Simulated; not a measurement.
# Co8Sb8, PBEsol: a self-consistent calculation at fixed positions

Program: an electronic-structure code (development build), plane waves with its own PAW datasets. The cell is a slab in vacuum. It was generated, and needn't be a real material.

## Input

Lengths are in Å, energies in eV and positions fractional. Keys for the starting density, mixing and convergence are left out.

```yaml
crystal:
  lattice:
    - [5.155004, 0.0, 0.0]
    - [-0.021066, 3.846146, 0.0]
    - [0.0, 0.0, 28.94256713]
  atoms:
    - { symbol: Co, position: [0.008594, 0.399053, 0.37078961] }
    - { symbol: Co, position: [0.034743, 0.905794, 0.48155514] }
    - { symbol: Co, position: [0.053711, 0.384204, 0.59386782] }
    - { symbol: Co, position: [0.06923, 0.872933, 0.70610188] }
    - { symbol: Co, position: [0.524936, 0.396345, 0.37000674] }
    - { symbol: Co, position: [0.532931, 0.895282, 0.48282837] }
    - { symbol: Co, position: [0.549885, 0.38783, 0.5937427] }
    - { symbol: Co, position: [0.570154, 0.869881, 0.70631493] }
    - { symbol: Sb, position: [0.256052, 0.41077, 0.29368508] }
    - { symbol: Sb, position: [0.275179, 0.905084, 0.40740456] }
    - { symbol: Sb, position: [0.288505, 0.398772, 0.51974176] }
    - { symbol: Sb, position: [0.311157, 0.884528, 0.63362272] }
    - { symbol: Sb, position: [0.759478, 0.900486, 0.33117336] }
    - { symbol: Sb, position: [0.772844, 0.406798, 0.44544914] }
    - { symbol: Sb, position: [0.80392, 0.895336, 0.55676167] }
    - { symbol: Sb, position: [0.820336, 0.377065, 0.66809957] }
kpoints:
  mp_grid: { grid: [4, 5, 1], shift: [0.5, 0.0, 0.0] }
magnetization:
  spin_polarized: false
scf:
  occupations: { method: fermi_dirac }
  lower_state_search: "off"
hamiltonian:
  pseudopotentials: { kind: paw }
  xc: pbesol
efield:
  axis: 3
  dipole_correction: true
basis:
  ecutwfc: 420
```

## Result

- Free energy: -92006.5328 eV per cell, -5750.4083 eV per atom (its zero depends on the PAW datasets)
- Energy extrapolated to zero smearing: -92006.2623 eV per cell
- Valence electrons: 256
- k-points at the start of the run: 10
- Spin: not polarised

Electrons near each atom are the smooth valence density's integral over a sphere (radii in Å: Co 1.39, Sb 1.40). The spheres may overlap, only waves up to 11 Å⁻¹ are summed, and the values aren't ionic charges.

| Atom | Electrons |
|---|---|
| Co 1 | 17.08 |
| Co 2 | 17.16 |
| Co 3 | 17.17 |
| Co 4 | 16.59 |
| Co 5 | 17.11 |
| Co 6 | 17.16 |
| Co 7 | 17.10 |
| Co 8 | 16.55 |
| Sb 9 | 13.00 |
| Sb 10 | 13.36 |
| Sb 11 | 13.39 |
| Sb 12 | 13.37 |
| Sb 13 | 13.20 |
| Sb 14 | 13.40 |
| Sb 15 | 13.38 |
| Sb 16 | 13.36 |

Long-wave Fourier components of the smooth valence density, as its integral over the cell times exp(-iG·r), in electrons:

| h k l | d, Å | Re | Im |
|---|---|---|---|
| 0 0 1 | 28.943 | -178 | 13.6 |
| 0 0 2 | 14.471 | 28.0 | -5.07 |
| 0 0 3 | 9.648 | 49.9 | -12.5 |
| 0 0 4 | 7.236 | -23.4 | 10.2 |
| 0 0 5 | 5.788 | -21.3 | 11.0 |
| 1 0 0 | 5.155 | 1.90 | 0.51 |
| 1 0 1 | 5.075 | -6.83 | 0.78 |
| 1 0 -1 | 5.075 | 5.40 | -3.72 |
| 1 0 2 | 4.856 | -0.94 | -0.78 |
| 1 0 -2 | 4.856 | -1.76 | 2.52 |
| 0 0 6 | 4.824 | 17.6 | -17.5 |
| 1 0 3 | 4.547 | 9.76 | 2.52 |
| 1 0 -3 | 4.547 | -6.65 | 4.28 |
| 1 0 4 | 4.198 | -3.47 | -2.43 |

This state isn't known to be the ground state.
